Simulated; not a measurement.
# Er2BaNiO5, PBE: a self-consistent calculation at fixed positions

Program: an electronic-structure code (development build), plane waves with its own PAW datasets. The cell is a slab in vacuum. It was generated, and needn't be a real material.

## Input

Lengths are in Å, energies in eV and positions fractional. Keys for the starting density, mixing and convergence are left out.

```yaml
crystal:
  lattice:
    - [6.594153, 0.0, 0.0]
    - [2.772858, 5.205457, 0.0]
    - [0.0, 0.0, 12.424617]
  atoms:
    - { symbol: Er, position: [0.718974, 0.179307, 0.17473] }
    - { symbol: Er, position: [0.451978, 0.82819, 0.064748] }
    - { symbol: Ba, position: [0.072043, 0.45233, 0.098874] }
    - { symbol: Ni, position: [0.17805, 0.915117, 0.267104] }
    - { symbol: O, position: [0.713749, 0.392495, 0.02053] }
    - { symbol: O, position: [0.703919, 0.901262, 0.030991] }
    - { symbol: O, position: [0.447593, 0.542619, 0.211096] }
    - { symbol: O, position: [0.444564, 0.033353, 0.230578] }
    - { symbol: O, position: [0.057675, 0.995908, 0.125928] }
kpoints:
  mp_grid: { grid: [3, 4, 1], shift: [0.0, 0.5, 0.0] }
magnetization:
  spin_polarized: false
scf:
  occupations: { method: fermi_dirac }
  lower_state_search: "off"
hamiltonian:
  pseudopotentials: { kind: paw }
  xc: pbe
basis:
  ecutwfc: 420
```

## Result

- Free energy: -38799.8801 eV per cell, -4311.0978 eV per atom (its zero depends on the PAW datasets)
- Energy extrapolated to zero smearing: -38799.2760 eV per cell
- Valence electrons: 102
- k-points at the start of the run: 6
- Spin: not polarised

Electrons near each atom are the smooth valence density's integral over a sphere (radii in Å: Er 1.40, Ba 1.40, Ni 1.38, O 0.95). The spheres may overlap, only waves up to 11 Å⁻¹ are summed, and the values aren't ionic charges.

| Atom | Electrons |
|---|---|
| Er 1 | 20.23 |
| Er 2 | 20.27 |
| Ba 3 | 7.35 |
| Ni 4 | 17.38 |
| O 5 | 5.50 |
| O 6 | 5.62 |
| O 7 | 5.55 |
| O 8 | 5.48 |
| O 9 | 5.65 |

Long-wave Fourier components of the smooth valence density, as its integral over the cell times exp(-iG·r), in electrons:

| h k l | d, Å | Re | Im |
|---|---|---|---|
| 0 0 1 | 12.425 | 52.9 | -68.1 |
| 0 0 2 | 6.212 | -11.7 | -46.8 |
| 1 0 0 | 5.820 | -17.0 | 0.80 |
| 1 1 0 | 5.316 | 23.7 | -17.3 |
| 1 0 1 | 5.270 | -20.5 | 18.5 |
| 1 0 -1 | 5.270 | -9.29 | 4.36 |
| 0 1 0 | 5.205 | 30.2 | 5.96 |
| 1 1 1 | 4.887 | -5.54 | -35.6 |
| 1 1 -1 | 4.887 | 8.68 | 13.4 |
| 0 1 1 | 4.801 | 7.78 | -20.0 |
| 0 1 -1 | 4.801 | 9.26 | 29.8 |
| 1 0 2 | 4.247 | 2.97 | 23.6 |
| 1 0 -2 | 4.247 | -18.1 | 1.81 |
| 0 0 3 | 4.141 | -7.77 | -4.04 |

This state isn't known to be the ground state.
